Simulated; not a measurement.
# In4As2N6Cl4, a composed functional: a self-consistent calculation at fixed positions

Program: an electronic-structure code (development build), plane waves with its own PAW datasets. The cell is a known structure type with other elements put in, at an estimated volume. It was generated, and needn't be a real material.

## Input

Lengths are in Å, energies in eV and positions fractional. Keys for the starting density, mixing and convergence are left out.

```yaml
crystal:
  lattice:
    - [6.277271, 0.0, 0.0]
    - [0.0, 5.410596, 0.0]
    - [-0.109593, 0.0, 9.099917]
  atoms:
    - { symbol: In, position: [0.28878, 0.25, 0.44178] }
    - { symbol: In, position: [0.71122, 0.75, 0.55822] }
    - { symbol: In, position: [0.52952, 0.25, 0.8391] }
    - { symbol: In, position: [0.47048, 0.75, 0.1609] }
    - { symbol: As, position: [0.7734, 0.25, 0.3127] }
    - { symbol: As, position: [0.2266, 0.75, 0.6873] }
    - { symbol: "N", position: [0.7415, 0.25, 0.121] }
    - { symbol: "N", position: [0.2585, 0.75, 0.879] }
    - { symbol: "N", position: [0.5955, 0.0144, 0.3519] }
    - { symbol: "N", position: [0.4045, 0.5144, 0.6481] }
    - { symbol: "N", position: [0.4045, 0.9856, 0.6481] }
    - { symbol: "N", position: [0.5955, 0.4856, 0.3519] }
    - { symbol: Cl, position: [0.2403, 0.25, 0.0987] }
    - { symbol: Cl, position: [0.7597, 0.75, 0.9013] }
    - { symbol: Cl, position: [0.8862, 0.25, 0.6587] }
    - { symbol: Cl, position: [0.1138, 0.75, 0.3413] }
kpoints:
  mp_grid: { grid: [3, 4, 2], shift: [0.0, 0.0, 0.0] }
magnetization:
  spin_polarized: false
scf:
  occupations: { method: fermi_dirac, width: 0.0234 }
  lower_state_search: "off"
hamiltonian:
  pseudopotentials: { kind: paw }
  xc:
    exchange: { pbe: { weight: 1.0, kappa: 0.634, mu: 0.1866 } }
    correlation: pbe
basis:
  ecutwfc: 420
```

## Result

- Free energy: -38506.2643 eV per cell, -2406.6415 eV per atom (its zero depends on the PAW datasets)
- Energy extrapolated to zero smearing: -38506.2556 eV per cell
- Valence electrons: 140
- k-points at the start of the run: 12
- Spin: not polarised

Electrons near each atom are the smooth valence density's integral over a sphere (radii in Å: In 1.40, As 1.40, N 1.02, Cl 1.28). The spheres may overlap, only waves up to 11 Å⁻¹ are summed, and the values aren't ionic charges.

| Atom | Electrons |
|---|---|
| In 1 | 11.17 |
| In 2 | 11.17 |
| In 3 | 11.09 |
| In 4 | 11.09 |
| As 5 | 15.60 |
| As 6 | 15.60 |
| N 7 | 4.59 |
| N 8 | 4.59 |
| N 9 | 4.83 |
| N 10 | 4.83 |
| N 11 | 4.83 |
| N 12 | 4.83 |
| Cl 13 | 6.07 |
| Cl 14 | 6.07 |
| Cl 15 | 6.14 |
| Cl 16 | 6.14 |

Long-wave Fourier components of the smooth valence density, as its integral over the cell times exp(-iG·r), in electrons:

| h k l | d, Å | Re | Im |
|---|---|---|---|
| 0 0 1 | 9.100 | -21.5 | 0.00 |
| 1 0 0 | 6.277 | -29.0 | 0.00 |
| 1 0 -1 | 5.196 | -17.3 | 0.00 |
| 1 0 1 | 5.138 | 11.3 | 0.00 |
| 0 1 1 | 4.651 | -17.4 | 0.00 |
| 0 1 -1 | 4.651 | 17.4 | 0.00 |
| 0 0 2 | 4.550 | -16.3 | 0.00 |
| 1 1 0 | 4.098 | 14.1 | 0.00 |
| 1 -1 0 | 4.098 | -14.1 | 0.00 |
| 1 1 -1 | 3.748 | 13.3 | 0.00 |
| 1 -1 -1 | 3.748 | -13.3 | 0.00 |
| 1 1 1 | 3.726 | -5.70 | 0.00 |
| 1 -1 1 | 3.726 | 5.70 | 0.00 |
| 1 0 -2 | 3.705 | 14.2 | 0.00 |

This state isn't known to be the ground state.
